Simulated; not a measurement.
# Ca2Te2, PBE0 with spin-orbit coupling: a self-consistent calculation at fixed positions

Program: an electronic-structure code (development build), plane waves with its own PAW datasets. The cell is strained, with displaced atoms. It was generated, and needn't be a real material.

## Input

Lengths are in Å, energies in eV and positions fractional. Keys for the starting density, mixing and convergence are left out.

```yaml
crystal:
  lattice:
    - [-6.348036, 3.152724, 3.119093]
    - [3.227703, 0.020096, 3.206366]
    - [3.217686, 3.209947, 0.030113]
  atoms:
    - { symbol: Ca, position: [0.003149, 0.955448, 0.057065] }
    - { symbol: Ca, position: [0.464984, 0.548095, 0.443127] }
    - { symbol: Te, position: [0.248774, 0.698864, 0.834024] }
    - { symbol: Te, position: [0.735385, 0.312298, 0.239666] }
kpoints:
  mp_grid: { grid: [2, 3, 3], shift: [0, 0, 0] }
magnetization:
  noncollinear: true
  spin_orbit: true
scf:
  occupations: { method: fermi_dirac, width: 0.0657 }
hamiltonian:
  pseudopotentials: { kind: paw_fr }
  xc: pbe0
basis:
  ecutwfc: 420
```

## Result

The hybrid ran on the mesh above. Its free energy and density were then corrected to a 3×5×5 mesh, by adding the change that a PBE run showed between the two meshes.

- Free energy: -17604.8159 eV per cell, -4401.2040 eV per atom (its zero depends on the PAW datasets)
- Valence electrons: 52
- k-points at the start of the run: 10
- Spin: spinor wavefunctions, with every site's spin moment under 0.01 μB

Electrons near each atom are the smooth valence density's integral over a sphere (radii in Å: Ca 1.40, Te 1.40). The spheres may overlap, only waves up to 11 Å⁻¹ are summed, and the values aren't ionic charges.

| Atom | Electrons |
|---|---|
| Ca 1 | 8.36 |
| Ca 2 | 8.45 |
| Te 3 | 14.34 |
| Te 4 | 14.23 |

Long-wave Fourier components of the smooth valence density, as the integral over the cell of the density times exp(-iG·r), in electrons:

| h k l | d, Å | Re | Im |
|---|---|---|---|
| 1 0 0 | 7.290 | -1.03 | -2.05 |
| 1 -1 -1 | 3.886 | 2.29 | 0.04 |
| 0 0 1 | 3.853 | 6.54 | -6.21 |
| 0 1 0 | 3.850 | -7.99 | 4.14 |
| 0 1 1 | 3.720 | -8.57 | 5.77 |
| 1 -1 0 | 3.689 | -8.65 | -0.41 |
| 1 0 -1 | 3.673 | -8.12 | -4.74 |
| 2 0 0 | 3.645 | -9.65 | 0.30 |
| 2 -1 -1 | 3.198 | 29.7 | 9.48 |
| 1 0 1 | 3.190 | 28.7 | -2.40 |
| 1 1 0 | 3.177 | 30.3 | 1.29 |
| 1 1 1 | 2.937 | -0.15 | -1.94 |
| 2 -1 0 | 2.922 | 8.97 | -4.38 |
| 2 0 -1 | 2.905 | -3.97 | 0.05 |

This state isn't known to be the ground state.
